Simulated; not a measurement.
# Rh4As4, a composed functional: a self-consistent calculation at fixed positions

Program: an electronic-structure code (development build), plane waves with its own PAW datasets. The cell is strained, with displaced atoms. It was generated, and needn't be a real material.

## Input

Lengths are in Å, energies in eV and positions fractional. Keys for the starting density, mixing and convergence are left out.

```yaml
crystal:
  lattice:
    - [5.648236, 0.023749, 0.08437]
    - [0.015128, 3.604185, -0.011729]
    - [0.090075, -0.019658, 6.271409]
  atoms:
    - { symbol: Rh, position: [0.052259, 0.252091, 0.191444] }
    - { symbol: Rh, position: [0.434938, 0.745323, 0.697655] }
    - { symbol: Rh, position: [0.519568, 0.266079, 0.277336] }
    - { symbol: Rh, position: [0.937018, 0.792888, 0.791433] }
    - { symbol: As, position: [0.23115, 0.235786, 0.594643] }
    - { symbol: As, position: [0.286986, 0.716283, 0.075355] }
    - { symbol: As, position: [0.689593, 0.236005, 0.932152] }
    - { symbol: As, position: [0.780887, 0.721153, 0.399759] }
kpoints:
  mp_grid: { grid: [3, 5, 3], shift: [0.5, 0.5, 0.0] }
magnetization:
  spin_polarized: false
scf:
  occupations: { method: fermi_dirac }
  lower_state_search: "off"
hamiltonian:
  pseudopotentials: { kind: paw }
  xc: { exchange: { pbe: 0.13, rpbe: 0.87 }, correlation: pbe }
basis:
  ecutwfc: 420
```

## Result

- Free energy: -45084.2648 eV per cell, -5635.5331 eV per atom (its zero depends on the PAW datasets)
- Energy extrapolated to zero smearing: -45084.1822 eV per cell
- Valence electrons: 128
- k-points at the start of the run: 23
- Spin: not polarised

Electrons near each atom are the smooth valence density's integral over a sphere (radii in Å: Rh 1.40, As 1.40). The spheres may overlap, only waves up to 11 Å⁻¹ are summed, and the values aren't ionic charges.

| Atom | Electrons |
|---|---|
| Rh 1 | 16.53 |
| Rh 2 | 16.69 |
| Rh 3 | 16.64 |
| Rh 4 | 16.41 |
| As 5 | 14.56 |
| As 6 | 14.52 |
| As 7 | 14.43 |
| As 8 | 14.20 |

Long-wave Fourier components of the smooth valence density, as the integral over the cell of the density times exp(-iG·r), in electrons:

| h k l | d, Å | Re | Im |
|---|---|---|---|
| 0 0 1 | 6.269 | 4.07 | -1.04 |
| 1 0 0 | 5.646 | -4.36 | -3.86 |
| 1 0 1 | 4.258 | 5.67 | 1.76 |
| 1 0 -1 | 4.136 | 3.01 | 0.87 |
| 0 1 0 | 3.604 | -0.87 | -0.73 |
| 0 0 2 | 3.135 | -17.3 | -5.36 |
| 0 1 -1 | 3.133 | 22.1 | -9.84 |
| 0 1 1 | 3.116 | -20.8 | 3.78 |
| 1 1 0 | 3.050 | 1.18 | 3.70 |
| 1 -1 0 | 3.026 | 6.48 | -0.94 |
| 2 0 0 | 2.823 | -1.81 | 5.07 |
| 1 0 2 | 2.775 | -39.7 | 1.15 |
| 1 1 1 | 2.754 | 27.1 | 8.96 |
| 1 -1 1 | 2.748 | -28.1 | 3.85 |

This state isn't known to be the ground state.
